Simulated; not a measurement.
# W2, PBEsol with spin-orbit coupling: a self-consistent calculation at fixed positions

Program: an electronic-structure code (development build), plane waves with its own PAW datasets. The cell is a known structure type with other elements put in, at an estimated volume. It was generated, and needn't be a real material.

## Input

Lengths are in Å, energies in eV and positions fractional. Keys for the starting density, mixing and convergence are left out.

```yaml
crystal:
  lattice:
    - [-1.90372, 1.90372, 1.90372]
    - [1.90372, -1.90372, 1.90372]
    - [3.80744, 3.80744, -3.80744]
  atoms:
    - { symbol: W, position: [0.0, 0.0, 0.0], spin: 1, spin_axis: [0.57735, 0.57735, -0.57735] }
    - { symbol: W, position: [0.0, 0.0, 0.5], spin: 1, spin_axis: [0.57735, 0.57735, -0.57735] }
kpoints:
  mp_grid: { grid: [7, 7, 4], shift: [0.0, 0.0, 0.0] }
magnetization:
  noncollinear: true
  spin_orbit: true
scf:
  occupations: { method: cold, width: 0.0263 }
hamiltonian:
  pseudopotentials: { kind: paw_fr }
  xc: pbesol
basis:
  ecutwfc: 420
```

## Result

- Free energy: -20555.0625 eV per cell, -10277.5313 eV per atom (its zero depends on the PAW datasets)
- Energy extrapolated to zero smearing: -20555.0626 eV per cell
- Valence electrons: 28
- k-points at the start of the run: 60
- Spin: spinor wavefunctions, with every site's spin moment under 0.01 μB

Electrons near each atom are the smooth valence density's integral over a sphere (radii in Å: W 1.40). The spheres may overlap, only waves up to 11 Å⁻¹ are summed, and the values aren't ionic charges.

| Atom | Electrons |
|---|---|
| W 1 | 11.68 |
| W 2 | 11.68 |

Long-wave Fourier components of the smooth valence density, as its integral over the cell times exp(-iG·r), in electrons:

| h k l | d, Å | Re | Im |
|---|---|---|---|
| 0 0 2 | 2.692 | 12.5 | 0.00 |
| 0 1 0 | 2.692 | 12.5 | 0.00 |
| 0 1 -2 | 2.692 | 12.5 | 0.00 |
| 1 0 0 | 2.692 | 12.5 | 0.00 |
| 1 0 -2 | 2.692 | 12.5 | 0.00 |
| 1 -1 0 | 2.692 | 12.5 | 0.00 |
| 1 1 -2 | 1.904 | 7.00 | 0.00 |
| 1 -1 2 | 1.904 | 7.00 | 0.00 |
| 1 -1 -2 | 1.904 | 7.00 | 0.00 |
| 0 1 2 | 1.554 | 4.34 | 0.00 |
| 0 1 -4 | 1.554 | 4.34 | 0.00 |
| 0 2 -2 | 1.554 | 4.34 | 0.00 |
| 1 0 2 | 1.554 | 4.34 | 0.00 |
| 1 0 -4 | 1.554 | 4.34 | 0.00 |

This state isn't known to be the ground state.
